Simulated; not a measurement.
# As4H12, r2SCAN: a self-consistent calculation at fixed positions

Program: an electronic-structure code (development build), plane waves with its own PAW datasets. The cell is disordered. It was generated, and needn't be a real material.

## Input

Lengths are in Å, energies in eV and positions fractional. Keys for the starting density, mixing and convergence are left out.

```yaml
crystal:
  lattice:
    - [7.169561, -0.283728, 2.046189]
    - [-0.69645, 6.298568, 0.360417]
    - [0.262406, -0.201766, 6.30473]
  atoms:
    - { symbol: As, position: [0.507754, 0.166093, 0.961066] }
    - { symbol: As, position: [0.17447, 0.38283, 0.723848] }
    - { symbol: As, position: [0.383975, 0.912166, 0.507883] }
    - { symbol: As, position: [0.866367, 0.886812, 0.591531] }
    - { symbol: H, position: [0.687745, 0.228353, 0.501561] }
    - { symbol: H, position: [0.679943, 0.396853, 0.238631] }
    - { symbol: H, position: [0.100797, 0.040912, 0.029013] }
    - { symbol: H, position: [0.058712, 0.771141, 0.883101] }
    - { symbol: H, position: [0.904307, 0.187786, 0.236334] }
    - { symbol: H, position: [0.60113, 0.664043, 0.148218] }
    - { symbol: H, position: [0.902946, 0.454931, 0.495706] }
    - { symbol: H, position: [0.095912, 0.770789, 0.18189] }
    - { symbol: H, position: [0.182733, 0.232178, 0.308541] }
    - { symbol: H, position: [0.618472, 0.503569, 0.632414] }
    - { symbol: H, position: [0.081193, 0.460513, 0.181154] }
    - { symbol: H, position: [0.328662, 0.643291, 0.162873] }
kpoints:
  mp_grid: { grid: [3, 3, 3], shift: [0.0, 0.0, 0.0] }
magnetization:
  spin_polarized: false
scf:
  occupations: { method: tetrahedron }
  lower_state_search: "off"
hamiltonian:
  pseudopotentials: { kind: paw }
  xc: r2scan
basis:
  ecutwfc: 500
```

## Result

- Free energy: -19618.4653 eV per cell, -1226.1541 eV per atom (its zero depends on the PAW datasets)
- Valence electrons: 72
- k-points at the start of the run: 14
- Spin: not polarised

Electrons near each atom are the smooth valence density's integral over a sphere (radii in Å: As 1.40, H 0.66). The spheres may overlap, only waves up to 11 Å⁻¹ are summed, and the values aren't ionic charges.

| Atom | Electrons |
|---|---|
| As 1 | 13.31 |
| As 2 | 13.31 |
| As 3 | 13.32 |
| As 4 | 13.31 |
| H 5 | 0.41 |
| H 6 | 0.42 |
| H 7 | 0.41 |
| H 8 | 0.42 |
| H 9 | 0.41 |
| H 10 | 0.41 |
| H 11 | 0.41 |
| H 12 | 0.40 |
| H 13 | 0.42 |
| H 14 | 0.41 |
| H 15 | 0.41 |
| H 16 | 0.41 |

Long-wave Fourier components of the smooth valence density, as its integral over the cell times exp(-iG·r), in electrons:

| h k l | d, Å | Re | Im |
|---|---|---|---|
| 1 0 0 | 7.010 | -6.05 | -10.0 |
| 0 1 0 | 6.282 | 15.6 | -5.34 |
| 0 0 1 | 5.979 | -12.9 | 19.5 |
| 1 0 1 | 5.502 | -4.36 | 6.36 |
| 1 -1 0 | 5.046 | -3.91 | 0.01 |
| 0 1 1 | 4.478 | -4.37 | -20.2 |
| 1 1 0 | 4.381 | -17.2 | 13.6 |
| 1 -1 1 | 4.249 | -11.6 | -2.82 |
| 0 1 -1 | 4.198 | -14.1 | -17.9 |
| 1 1 1 | 4.037 | -12.8 | -1.39 |
| 1 0 -1 | 3.965 | -13.8 | -4.55 |
| 2 0 1 | 3.562 | 14.2 | -24.2 |
| 1 -1 -1 | 3.556 | 3.86 | -16.5 |
| 2 0 0 | 3.505 | 4.80 | 8.46 |

This state isn't known to be the ground state.
